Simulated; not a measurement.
# Ni2Ir2, a composed functional: a self-consistent calculation at fixed positions

Program: an electronic-structure code (development build), plane waves with its own PAW datasets. The cell is a known structure type with other elements put in, at an estimated volume. It was generated, and needn't be a real material.

## Input

Lengths are in Å, energies in eV and positions fractional. Keys for the starting density, mixing and convergence are left out.

```yaml
crystal:
  lattice:
    - [3.49556522, 0.0, 0.0]
    - [-1.74778312, 3.02725018, 0.0]
    - [0.0, 0.0, 4.48748347]
  atoms:
    - { symbol: Ni, position: [0.3333, 0.6667, 0.25] }
    - { symbol: Ni, position: [0.6666, 0.3333, 0.75] }
    - { symbol: Ir, position: [0.0, 0.0, 0.0] }
    - { symbol: Ir, position: [0.0, 0.0, 0.5] }
kpoints:
  mp_grid: { grid: [6, 6, 4], shift: [0.0, 0.0, 0.5] }
magnetization:
  spin_polarized: false
scf:
  occupations: { method: fermi_dirac }
  lower_state_search: "off"
hamiltonian:
  pseudopotentials: { kind: paw }
  xc:
    exchange: { pbe: { weight: 1.0, kappa: 0.625, mu: 0.1372 } }
    correlation: pbe
basis:
  ecutwfc: 420
```

## Result

- Free energy: -35209.7887 eV per cell, -8802.4472 eV per atom (its zero depends on the PAW datasets)
- Energy extrapolated to zero smearing: -35209.7158 eV per cell
- Valence electrons: 70
- k-points at the start of the run: 26
- Spin: not polarised

Electrons near each atom are the smooth valence density's integral over a sphere (radii in Å: Ni 1.38, Ir 1.40). The spheres may overlap, only waves up to 11 Å⁻¹ are summed, and the values aren't ionic charges.

| Atom | Electrons |
|---|---|
| Ni 1 | 18.77 |
| Ni 2 | 18.77 |
| Ir 3 | 17.09 |
| Ir 4 | 17.09 |

Long-wave Fourier components of the smooth valence density, as its integral over the cell times exp(-iG·r), in electrons:

| h k l | d, Å | Re | Im |
|---|---|---|---|
| 0 1 0 | 3.027 | 6.33 | 0.00 |
| 1 0 0 | 3.027 | 6.32 | 0.00 |
| 1 -1 0 | 3.027 | 6.32 | 0.00 |
| 0 1 1 | 2.510 | 21.3 | 0.00 |
| 0 1 -1 | 2.510 | -21.3 | 0.00 |
| 1 0 1 | 2.510 | -21.3 | -0.01 |
| 1 0 -1 | 2.510 | 21.3 | 0.01 |
| 1 -1 1 | 2.510 | 21.3 | 0.01 |
| 1 -1 -1 | 2.510 | -21.3 | -0.01 |
| 0 0 2 | 2.244 | -9.01 | 0.00 |
| 0 1 2 | 1.803 | 18.7 | 0.00 |
| 0 1 -2 | 1.803 | 18.7 | 0.00 |
| 1 0 2 | 1.803 | 18.7 | 0.00 |
| 1 0 -2 | 1.803 | 18.7 | 0.00 |

This state isn't known to be the ground state.
